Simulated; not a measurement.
# Ta2C, PBEsol: a self-consistent calculation at fixed positions

Program: an electronic-structure code (development build), plane waves with its own PAW datasets. The cell is strained, with displaced atoms. It was generated, and needn't be a real material.

## Input

Lengths are in Å, energies in eV and positions fractional. Keys for the starting density, mixing and convergence are left out.

```yaml
crystal:
  lattice:
    - [3.059149, -0.028959, 0.089327]
    - [-1.554654, 2.783767, -0.035813]
    - [0.142261, 0.016275, 4.913105]
  atoms:
    - { symbol: Ta, position: [0.329706, 0.670982, 0.249034] }
    - { symbol: Ta, position: [0.657012, 0.327247, 0.754356] }
    - { symbol: C, position: [0.001718, 0.993107, 0.996152] }
kpoints:
  mp_grid: { grid: [7, 6, 4], shift: [0.0, 0.0, 0.0] }
magnetization:
  spin_polarized: false
scf:
  occupations: { method: gaussian, width: 0.1076 }
  lower_state_search: "off"
hamiltonian:
  pseudopotentials: { kind: paw }
  xc: pbesol
basis:
  ecutwfc: 420
```

## Result

- Free energy: -19861.4564 eV per cell, -6620.4855 eV per atom (its zero depends on the PAW datasets)
- Energy extrapolated to zero smearing: -19861.4540 eV per cell
- Valence electrons: 30
- k-points at the start of the run: 86
- Spin: not polarised

Electrons near each atom are the smooth valence density's integral over a sphere (radii in Å: Ta 1.40, C 1.06). The spheres may overlap, only waves up to 11 Å⁻¹ are summed, and the values aren't ionic charges.

| Atom | Electrons |
|---|---|
| Ta 1 | 11.44 |
| Ta 2 | 11.50 |
| C 3 | 4.18 |

Long-wave Fourier components of the smooth valence density, as its integral over the cell times exp(-iG·r), in electrons:

| h k l | d, Å | Re | Im |
|---|---|---|---|
| 0 0 1 | 4.907 | 3.55 | 0.08 |
| 0 1 0 | 2.769 | -3.41 | 0.06 |
| 1 -1 0 | 2.696 | -3.74 | -0.34 |
| 1 0 0 | 2.654 | -3.73 | -0.26 |
| 0 0 2 | 2.453 | -8.00 | 0.30 |
| 0 1 1 | 2.419 | 10.3 | 0.08 |
| 1 -1 1 | 2.412 | 10.0 | 0.15 |
| 0 1 -1 | 2.404 | -6.74 | -0.10 |
| 1 0 1 | 2.389 | -6.43 | -0.24 |
| 1 -1 -1 | 2.317 | -6.14 | -0.51 |
| 1 0 -1 | 2.283 | 8.95 | 0.32 |
| 1 -1 2 | 1.859 | 4.32 | 0.06 |
| 1 0 2 | 1.852 | 3.76 | 0.09 |
| 0 1 2 | 1.843 | 4.01 | 0.05 |

This state isn't known to be the ground state.
